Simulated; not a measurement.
# Yb4Ge8Pd8, PBE: a self-consistent calculation at fixed positions

Program: an electronic-structure code (development build), plane waves with its own PAW datasets. The cell is a slab in vacuum. It was generated, and needn't be a real material.

## Input

Lengths are in Å, energies in eV and positions fractional. Keys for the starting density, mixing and convergence are left out.

```yaml
crystal:
  lattice:
    - [4.215729, 0.0, 0.0]
    - [-2.110538, -5.349641, 0.0]
    - [0.0, 0.0, 27.278501]
  atoms:
    - { symbol: Yb, position: [0.053996, 0.110676, 0.08095] }
    - { symbol: Yb, position: [0.206344, 0.475502, 0.213058] }
    - { symbol: Yb, position: [0.406937, 0.771388, 0.353224] }
    - { symbol: Yb, position: [0.601481, 0.100168, 0.498111] }
    - { symbol: Ge, position: [0.713966, 0.496678, 0.121178] }
    - { symbol: Ge, position: [0.895549, 0.85039, 0.26886] }
    - { symbol: Ge, position: [0.098693, 0.154103, 0.406739] }
    - { symbol: Ge, position: [0.215108, 0.439498, 0.548318] }
    - { symbol: Ge, position: [0.430392, 0.819115, 0.019791] }
    - { symbol: Ge, position: [0.590762, 0.113308, 0.161758] }
    - { symbol: Ge, position: [0.736937, 0.415169, 0.30006] }
    - { symbol: Ge, position: [0.823797, 0.710271, 0.440281] }
    - { symbol: Pd, position: [0.823233, 0.59741, 0.041421] }
    - { symbol: Pd, position: [0.981292, 0.890403, 0.180449] }
    - { symbol: Pd, position: [0.134255, 0.17851, 0.320303] }
    - { symbol: Pd, position: [0.225099, 0.478013, 0.46247] }
    - { symbol: Pd, position: [0.301205, 0.713549, 0.112014] }
    - { symbol: Pd, position: [0.527791, 0.056241, 0.249124] }
    - { symbol: Pd, position: [0.681947, 0.300153, 0.393147] }
    - { symbol: Pd, position: [0.841837, 0.674875, 0.535245] }
kpoints:
  mp_grid: { grid: [5, 4, 1], shift: [0.0, 0.0, 0.0] }
magnetization:
  spin_polarized: false
scf:
  occupations: { method: fermi_dirac }
  lower_state_search: "off"
hamiltonian:
  pseudopotentials: { kind: paw }
  xc: pbe
basis:
  ecutwfc: 420
```

## Result

- Free energy: -145331.0532 eV per cell, -7266.5527 eV per atom (its zero depends on the PAW datasets)
- Energy extrapolated to zero smearing: -145330.7141 eV per cell
- Valence electrons: 352
- k-points at the start of the run: 11
- Spin: not polarised

Electrons near each atom are the smooth valence density's integral over a sphere (radii in Å: Yb 1.40, Ge 1.40, Pd 1.40). The spheres may overlap, only waves up to 11 Å⁻¹ are summed, and the values aren't ionic charges.

| Atom | Electrons |
|---|---|
| Yb 1 | 22.08 |
| Yb 2 | 22.02 |
| Yb 3 | 22.02 |
| Yb 4 | 22.00 |
| Ge 5 | 13.55 |
| Ge 6 | 13.54 |
| Ge 7 | 13.74 |
| Ge 8 | 13.03 |
| Ge 9 | 12.86 |
| Ge 10 | 13.42 |
| Ge 11 | 13.29 |
| Ge 12 | 13.14 |
| Pd 13 | 17.50 |
| Pd 14 | 17.60 |
| Pd 15 | 17.69 |
| Pd 16 | 17.66 |
| Pd 17 | 17.63 |
| Pd 18 | 17.70 |
| Pd 19 | 17.70 |
| Pd 20 | 17.31 |

Long-wave Fourier components of the smooth valence density, as its integral over the cell times exp(-iG·r), in electrons:

| h k l | d, Å | Re | Im |
|---|---|---|---|
| 0 0 1 | 27.279 | -42.4 | -191 |
| 0 0 2 | 13.639 | 32.0 | -19.8 |
| 0 0 3 | 9.093 | -36.7 | -41.9 |
| 0 0 4 | 6.820 | 17.3 | -28.7 |
| 0 0 5 | 5.456 | -23.7 | -4.64 |
| 0 1 0 | 5.350 | -3.82 | 7.14 |
| 0 1 1 | 5.250 | 10.4 | 12.3 |
| 0 1 -1 | 5.250 | 19.6 | 41.2 |
| 0 1 2 | 4.980 | -1.60 | 18.5 |
| 0 1 -2 | 4.980 | -44.6 | 9.26 |
| 0 1 3 | 4.611 | 9.44 | 7.05 |
| 0 1 -3 | 4.611 | 8.77 | 3.80 |
| 0 0 6 | 4.546 | 3.85 | -28.9 |
| 0 1 4 | 4.209 | 9.80 | 10.4 |

This state isn't known to be the ground state.
